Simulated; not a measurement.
# Al2C8Na2, a composed functional: a self-consistent calculation at fixed positions

Program: an electronic-structure code (development build), plane waves with its own PAW datasets. The cell is a known structure type with other elements put in, at an estimated volume. It was generated, and needn't be a real material.

## Input

Lengths are in Å, energies in eV and positions fractional. Keys for the starting density, mixing and convergence are left out.

```yaml
crystal:
  lattice:
    - [0.0, 5.102291, 0.0]
    - [5.102291, 0.0, 0.0]
    - [2.551146, 2.551146, -5.659555]
  atoms:
    - { symbol: Al, position: [0.875, 0.625, 0.75] }
    - { symbol: Al, position: [0.125, 0.375, 0.25] }
    - { symbol: C, position: [0.6526, 0.3104, 0.9116] }
    - { symbol: C, position: [0.8104, 0.4358, 0.4116] }
    - { symbol: C, position: [0.9358, 0.778, 0.9116] }
    - { symbol: C, position: [0.278, 0.1526, 0.4116] }
    - { symbol: C, position: [0.3474, 0.6896, 0.0884] }
    - { symbol: C, position: [0.1896, 0.5642, 0.5884] }
    - { symbol: C, position: [0.0642, 0.222, 0.0884] }
    - { symbol: C, position: [0.722, 0.8474, 0.5884] }
    - { symbol: Na, position: [0.375, 0.125, 0.75] }
    - { symbol: Na, position: [0.625, 0.875, 0.25] }
kpoints:
  mp_grid: { grid: [4, 4, 3], shift: [0.0, 0.0, 0.5] }
magnetization:
  spin_polarized: false
scf:
  occupations: { method: fermi_dirac }
  lower_state_search: "off"
hamiltonian:
  pseudopotentials: { kind: paw }
  xc:
    exchange: { pbe: { weight: 1.0, kappa: 1.245, mu: 0.2381 } }
    correlation: pbe
basis:
  ecutwfc: 420
```

## Result

- Free energy: -6045.2820 eV per cell, -503.7735 eV per atom (its zero depends on the PAW datasets)
- Energy extrapolated to zero smearing: -6045.1453 eV per cell
- Valence electrons: 56
- k-points at the start of the run: 26
- Spin: not polarised

Electrons near each atom are the smooth valence density's integral over a sphere (radii in Å: Al 1.40, C 1.06, Na 1.40). The spheres may overlap, only waves up to 11 Å⁻¹ are summed, and the values aren't ionic charges.

| Atom | Electrons |
|---|---|
| Al 1 | 5.15 |
| Al 2 | 5.15 |
| C 3 | 3.39 |
| C 4 | 3.39 |
| C 5 | 3.39 |
| C 6 | 3.39 |
| C 7 | 3.39 |
| C 8 | 3.39 |
| C 9 | 3.39 |
| C 10 | 3.39 |
| Na 11 | 8.60 |
| Na 12 | 8.60 |

Long-wave Fourier components of the smooth valence density, as its integral over the cell times exp(-iG·r), in electrons:

| h k l | d, Å | Re | Im |
|---|---|---|---|
| 0 1 0 | 4.652 | 5.31 | 0.00 |
| 0 1 1 | 4.652 | 5.31 | 0.00 |
| 1 0 0 | 4.652 | -5.31 | 0.00 |
| 1 0 1 | 4.652 | 5.31 | 0.00 |
| 1 1 2 | 3.042 | 15.4 | 0.00 |
| 1 1 0 | 3.042 | -15.4 | 0.00 |
| 1 -1 1 | 3.042 | 15.4 | 0.00 |
| 1 -1 -1 | 3.042 | -15.4 | 0.00 |
| 1 0 2 | 3.034 | 4.83 | 0.00 |
| 0 1 2 | 3.034 | -4.83 | 0.00 |
| 0 1 -1 | 3.034 | -4.83 | 0.00 |
| 1 0 -1 | 3.034 | -4.83 | 0.00 |
| 0 0 2 | 2.830 | -6.53 | 0.00 |
| 0 2 1 | 2.551 | 4.54 | 0.00 |

This state isn't known to be the ground state.
